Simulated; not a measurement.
# Ge2Ag2Ba, a composed functional: a self-consistent calculation at fixed positions

Program: an electronic-structure code (development build), plane waves with its own PAW datasets. The cell matches entry 7209360 of the Crystallography Open Database, at 0.990 times its volume per atom.

## Input

Lengths are in Å, energies in eV and positions fractional. Keys for the starting density, mixing and convergence are left out.

```yaml
crystal:
  lattice:
    - [0.0, 4.565309, 0.0]
    - [4.565309, 0.0, 0.0]
    - [2.282655, 2.282655, -5.327855]
  atoms:
    - { symbol: Ge, position: [0.38, 0.38, 0.24] }
    - { symbol: Ge, position: [0.62, 0.62, 0.76] }
    - { symbol: Ag, position: [0.75, 0.25, 0.5] }
    - { symbol: Ag, position: [0.25, 0.75, 0.5] }
    - { symbol: Ba, position: [0.0, 0.0, 0.0] }
kpoints:
  mp_grid: { grid: [4, 4, 4], shift: [0.0, 0.0, 0.0] }
magnetization:
  spin_polarized: false
scf:
  occupations: { method: fermi_dirac, width: 0.0559 }
  lower_state_search: "off"
hamiltonian:
  pseudopotentials: { kind: paw }
  xc: { exchange: r2scan, correlation: pbesol }
basis:
  ecutwfc: 500
```

## Result

- Free energy: -29817.8344 eV per cell, -5963.5669 eV per atom (its zero depends on the PAW datasets)
- Energy extrapolated to zero smearing: -29817.8250 eV per cell
- Valence electrons: 76
- k-points at the start of the run: 13
- Spin: not polarised

Electrons near each atom are the smooth valence density's integral over a sphere (radii in Å: Ge 1.40, Ag 1.40, Ba 1.40). The spheres may overlap, only waves up to 11 Å⁻¹ are summed, and the values aren't ionic charges.

| Atom | Electrons |
|---|---|
| Ge 1 | 13.03 |
| Ge 2 | 13.03 |
| Ag 3 | 18.18 |
| Ag 4 | 18.18 |
| Ba 5 | 7.39 |

Long-wave Fourier components of the smooth valence density, as its integral over the cell times exp(-iG·r), in electrons:

| h k l | d, Å | Re | Im |
|---|---|---|---|
| 0 0 1 | 5.328 | -24.7 | 0.00 |
| 0 1 1 | 4.196 | -11.1 | 0.00 |
| 1 0 1 | 4.196 | -11.1 | 0.00 |
| 0 1 0 | 4.196 | -11.1 | 0.00 |
| 1 0 0 | 4.196 | -11.1 | 0.00 |
| 1 1 1 | 3.228 | -2.61 | 0.00 |
| 1 -1 0 | 3.228 | -2.61 | 0.00 |
| 0 1 2 | 2.803 | 14.8 | 0.00 |
| 0 1 -1 | 2.803 | 14.8 | 0.00 |
| 1 0 2 | 2.803 | 14.8 | 0.00 |
| 1 0 -1 | 2.803 | 14.8 | 0.00 |
| 1 1 0 | 2.761 | 27.8 | 0.00 |
| 1 1 2 | 2.761 | 27.8 | 0.00 |
| 1 -1 1 | 2.761 | 27.8 | 0.00 |

This state isn't known to be the ground state.
